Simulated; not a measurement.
# Hg6S4Se4, r2SCAN: a self-consistent calculation at fixed positions

Program: an electronic-structure code (development build), plane waves with its own PAW datasets. The cell is a known structure type with other elements put in, at an estimated volume. It was generated, and needn't be a real material.

## Input

Lengths are in Å, energies in eV and positions fractional. Keys for the starting density, mixing and convergence are left out.

```yaml
crystal:
  lattice:
    - [-4.51763, 4.51763, 4.51763]
    - [4.51763, -4.51763, 4.51763]
    - [4.51763, 4.51763, -4.51763]
  atoms:
    - { symbol: Hg, position: [0.25, 0.5529, 0.3029] }
    - { symbol: Hg, position: [0.75, 0.9471, 0.1971] }
    - { symbol: Hg, position: [0.3029, 0.25, 0.5529] }
    - { symbol: Hg, position: [0.1971, 0.75, 0.9471] }
    - { symbol: Hg, position: [0.5529, 0.3029, 0.25] }
    - { symbol: Hg, position: [0.9471, 0.1971, 0.75] }
    - { symbol: S, position: [0.5418, 0.5418, 0.5418] }
    - { symbol: S, position: [0.5, 0.0, 0.9582] }
    - { symbol: S, position: [0.9582, 0.5, 0.0] }
    - { symbol: S, position: [0.0, 0.9582, 0.5] }
    - { symbol: Se, position: [0.0214, 0.0214, 0.0214] }
    - { symbol: Se, position: [0.5, 0.0, 0.4786] }
    - { symbol: Se, position: [0.4786, 0.5, 0.0] }
    - { symbol: Se, position: [0.0, 0.4786, 0.5] }
kpoints:
  mp_grid: { grid: [3, 3, 3], shift: [0.0, 0.0, 0.0] }
magnetization:
  spin_polarized: false
scf:
  occupations: { method: gaussian, width: 0.0147 }
  lower_state_search: "off"
hamiltonian:
  pseudopotentials: { kind: paw }
  xc: r2scan
basis:
  ecutwfc: 500
```

## Result

- Free energy: -108500.8132 eV per cell, -7750.0581 eV per atom (its zero depends on the PAW datasets)
- Energy extrapolated to zero smearing: -108500.8120 eV per cell
- Valence electrons: 208
- k-points at the start of the run: 4
- Spin: not polarised

Electrons near each atom are the smooth valence density's integral over a sphere (radii in Å: Hg 1.40, S 1.32, Se 1.40). The spheres may overlap, only waves up to 11 Å⁻¹ are summed, and the values aren't ionic charges.

| Atom | Electrons |
|---|---|
| Hg 1 | 18.53 |
| Hg 2 | 18.53 |
| Hg 3 | 18.53 |
| Hg 4 | 18.53 |
| Hg 5 | 18.53 |
| Hg 6 | 18.53 |
| S 7 | 5.24 |
| S 8 | 5.24 |
| S 9 | 5.24 |
| S 10 | 5.24 |
| Se 11 | 14.83 |
| Se 12 | 14.83 |
| Se 13 | 14.83 |
| Se 14 | 14.83 |

Long-wave Fourier components of the smooth valence density, as its integral over the cell times exp(-iG·r), in electrons:

| h k l | d, Å | Re | Im |
|---|---|---|---|
| 0 0 1 | 6.389 | 0.00 | -23.2 |
| 0 1 0 | 6.389 | 0.00 | -23.2 |
| 0 1 -1 | 6.389 | 0.00 | 23.2 |
| 1 0 0 | 6.389 | 0.00 | -23.2 |
| 1 0 -1 | 6.389 | 0.00 | -23.2 |
| 1 -1 0 | 6.389 | 0.00 | 23.2 |
| 1 1 -1 | 4.518 | 11.7 | 0.00 |
| 1 -1 1 | 4.518 | 11.7 | 0.00 |
| 1 -1 -1 | 4.518 | 11.7 | 0.00 |
| 0 1 1 | 3.689 | 16.8 | 31.7 |
| 0 1 -2 | 3.689 | 16.8 | 31.7 |
| 0 2 -1 | 3.689 | -16.8 | 31.7 |
| 1 0 1 | 3.689 | 16.8 | 31.7 |
| 1 0 -2 | 3.689 | -16.8 | -31.7 |

This state isn't known to be the ground state.
